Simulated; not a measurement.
# Ru2Si4S4, r2SCAN: a self-consistent calculation at fixed positions

Program: an electronic-structure code (development build), plane waves with its own PAW datasets. The cell is a known structure type with other elements put in, at an estimated volume. It was generated, and needn't be a real material.

## Input

Lengths are in Å, energies in eV and positions fractional. Keys for the starting density, mixing and convergence are left out.

```yaml
crystal:
  lattice:
    - [0.0, 4.058005, 0.0]
    - [5.122912, -2.029003, 0.0]
    - [-0.474027, 2.029003, -8.544399]
  atoms:
    - { symbol: Ru, position: [0.2715, 0.9142, 0.3712] }
    - { symbol: Ru, position: [0.7285, 0.0858, 0.6288] }
    - { symbol: Si, position: [0.3537, 0.2705, 0.5631] }
    - { symbol: Si, position: [0.6463, 0.7295, 0.4369] }
    - { symbol: Si, position: [0.4951, 0.867, 0.8768] }
    - { symbol: Si, position: [0.5049, 0.133, 0.1232] }
    - { symbol: S, position: [0.99902, 0.67164, 0.6736] }
    - { symbol: S, position: [0.00098, 0.32836, 0.3264] }
    - { symbol: S, position: [0.18866, 0.26872, 0.8914] }
    - { symbol: S, position: [0.81134, 0.73128, 0.1086] }
kpoints:
  mp_grid: { grid: [5, 4, 2], shift: [0.5, 0.0, 0.5] }
magnetization:
  spin_polarized: false
scf:
  occupations: { method: cold, width: 0.1343 }
  lower_state_search: "off"
hamiltonian:
  pseudopotentials: { kind: paw }
  xc: r2scan
basis:
  ecutwfc: 500
```

## Result

- Free energy: -17956.1469 eV per cell, -1795.6147 eV per atom (its zero depends on the PAW datasets)
- Energy extrapolated to zero smearing: -17956.1441 eV per cell
- Valence electrons: 72
- k-points at the start of the run: 20
- Spin: not polarised

Electrons near each atom are the smooth valence density's integral over a sphere (radii in Å: Ru 1.40, Si 1.40, S 1.32). The spheres may overlap, only waves up to 11 Å⁻¹ are summed, and the values aren't ionic charges.

| Atom | Electrons |
|---|---|
| Ru 1 | 15.34 |
| Ru 2 | 15.34 |
| Si 3 | 3.62 |
| Si 4 | 3.62 |
| Si 5 | 2.97 |
| Si 6 | 2.97 |
| S 7 | 5.11 |
| S 8 | 5.11 |
| S 9 | 5.06 |
| S 10 | 5.06 |

Long-wave Fourier components of the smooth valence density, as its integral over the cell times exp(-iG·r), in electrons:

| h k l | d, Å | Re | Im |
|---|---|---|---|
| 0 0 1 | 8.544 | -18.6 | 0.00 |
| 0 1 0 | 5.115 | 20.1 | 0.00 |
| 0 1 -1 | 4.500 | -18.9 | 0.00 |
| 0 1 1 | 4.285 | -3.74 | 0.00 |
| 0 0 2 | 4.272 | -0.94 | 0.00 |
| 1 0 0 | 3.699 | 1.26 | 0.00 |
| 1 -1 1 | 3.699 | 1.26 | 0.00 |
| 1 0 1 | 3.668 | -10.7 | 0.00 |
| 1 -1 0 | 3.668 | -10.6 | 0.00 |
| 0 1 -2 | 3.372 | 4.72 | 0.00 |
| 0 1 2 | 3.193 | -3.65 | 0.00 |
| 1 0 -1 | 3.175 | 11.2 | 0.00 |
| 1 -1 2 | 3.175 | 11.2 | 0.00 |
| 1 0 2 | 3.116 | 20.0 | 0.00 |

This state isn't known to be the ground state.
